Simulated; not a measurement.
# DyN, B3LYP: a self-consistent calculation at fixed positions

Program: an electronic-structure code (development build), plane waves with its own PAW datasets. The cell matches entry 9008624 of the Crystallography Open Database, at 1.030 times its volume per atom.

## Input

Lengths are in Å, energies in eV and positions fractional. Keys for the starting density, mixing and convergence are left out.

```yaml
crystal:
  lattice:
    - [0.0, 2.476394, 2.476394]
    - [2.476394, 0.0, 2.476394]
    - [2.476394, 2.476394, 0.0]
  atoms:
    - { symbol: Dy, position: [0.0, 0.0, 0.0], spin: 5.0 }
    - { symbol: "N", position: [0.5, 0.5, 0.5] }
kpoints:
  mp_grid: { grid: [6, 6, 6], shift: [0, 0, 0] }
magnetization:
  spin_polarized: true
scf:
  occupations: { method: gaussian, width: 0.0301 }
hamiltonian:
  pseudopotentials: { kind: paw }
  xc: b3lyp
basis:
  ecutwfc: 420
```

## Result

- Free energy: -11007.4096 eV per cell, -5503.7048 eV per atom (its zero depends on the PAW datasets)
- Energy extrapolated to zero smearing: -11007.4096 eV per cell
- Valence electrons: 25
- k-points at the start of the run: 16
- Spin: collinear
- Total spin moment of the cell: about 5.0 μB

Electrons near each atom are the smooth valence density's integral over a sphere (radii in Å: Dy 1.40, N 1.02). The spheres may overlap, only waves up to 11 Å⁻¹ are summed, and the values aren't ionic charges. The spin moments are the program's own, from other spheres that don't overlap.

| Atom | Electrons | Spin moment, μB |
|---|---|---|
| Dy 1 | 17.82 | 4.96 |
| N 2 | 4.88 | -0.04 |

Long-wave Fourier components of the smooth valence density, as its integral over the cell times exp(-iG·r), in electrons:

| h k l | d, Å | Re | Im |
|---|---|---|---|
| 0 0 1 | 2.860 | 8.67 | 0.00 |
| 0 1 0 | 2.860 | 8.67 | 0.00 |
| 1 0 0 | 2.860 | 8.67 | 0.00 |
| 1 1 1 | 2.860 | 8.67 | 0.00 |
| 0 1 1 | 2.476 | 13.7 | 0.00 |
| 1 0 1 | 2.476 | 13.7 | 0.00 |
| 1 1 0 | 2.476 | 13.7 | 0.00 |
| 0 1 -1 | 1.751 | 8.56 | 0.00 |
| 1 0 -1 | 1.751 | 8.62 | 0.00 |
| 1 1 2 | 1.751 | 8.56 | 0.00 |
| 1 2 1 | 1.751 | 8.62 | 0.00 |
| 1 -1 0 | 1.751 | 8.56 | 0.00 |
| 2 1 1 | 1.751 | 8.56 | 0.00 |
| 0 1 2 | 1.493 | 4.43 | 0.00 |

A later search on this cell and these settings reached a lower state, so the state above isn't the ground state. A hybrid can settle in a wrong state on a partly filled d or f shell, so these values are doubtful.
